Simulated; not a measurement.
# Si3LaCo, PBE: a self-consistent calculation at fixed positions

Program: an electronic-structure code (development build), plane waves with its own PAW datasets. The cell is a known structure type with other elements put in, at an estimated volume. It was generated, and needn't be a real material.

## Input

Lengths are in Å, energies in eV and positions fractional. Keys for the starting density, mixing and convergence are left out.

```yaml
crystal:
  lattice:
    - [0.0, 4.19928, 0.0]
    - [4.19928, 0.0, 0.0]
    - [2.09964, 2.09964, -4.763326]
  atoms:
    - { symbol: Si, position: [0.7702, 0.7702, 0.4596] }
    - { symbol: La, position: [0.3361, 0.3361, 0.3278] }
    - { symbol: Si, position: [0.6008, 0.1008, 0.7984] }
    - { symbol: Si, position: [0.1008, 0.6008, 0.7984] }
    - { symbol: Co, position: [0.0, 0.0, 0.0] }
kpoints:
  mp_grid: { grid: [5, 5, 4], shift: [0.0, 0.0, 0.0] }
magnetization:
  spin_polarized: false
scf:
  occupations: { method: fermi_dirac, width: 0.0434 }
  lower_state_search: "off"
hamiltonian:
  pseudopotentials: { kind: paw }
  xc: pbe
basis:
  ecutwfc: 420
```

## Result

- Free energy: -13287.0417 eV per cell, -2657.4083 eV per atom (its zero depends on the PAW datasets)
- Energy extrapolated to zero smearing: -13287.0389 eV per cell
- Valence electrons: 40
- k-points at the start of the run: 33
- Spin: not polarised

Electrons near each atom are the smooth valence density's integral over a sphere (radii in Å: Si 1.40, La 1.40, Co 1.39). The spheres may overlap, only waves up to 11 Å⁻¹ are summed, and the values aren't ionic charges.

| Atom | Electrons |
|---|---|
| Si 1 | 3.60 |
| La 2 | 8.33 |
| Si 3 | 3.49 |
| Si 4 | 3.49 |
| Co 5 | 17.32 |

Long-wave Fourier components of the smooth valence density, as its integral over the cell times exp(-iG·r), in electrons:

| h k l | d, Å | Re | Im |
|---|---|---|---|
| 0 0 1 | 4.763 | 10.7 | -2.30 |
| 0 1 0 | 3.842 | 11.4 | -3.10 |
| 0 1 1 | 3.842 | 11.4 | 3.10 |
| 1 0 0 | 3.842 | 11.4 | -3.10 |
| 1 0 1 | 3.842 | 11.4 | 3.10 |
| 1 1 1 | 2.969 | 15.4 | 0.00 |
| 1 -1 0 | 2.969 | 15.4 | 0.00 |
| 0 1 2 | 2.533 | 14.0 | 0.69 |
| 0 1 -1 | 2.533 | 14.0 | -0.69 |
| 1 0 2 | 2.533 | 14.0 | 0.69 |
| 1 0 -1 | 2.533 | 14.0 | -0.69 |
| 1 1 0 | 2.520 | 9.22 | 3.63 |
| 1 1 2 | 2.520 | 9.22 | -3.63 |
| 1 -1 1 | 2.520 | 9.22 | -3.63 |

This state isn't known to be the ground state.
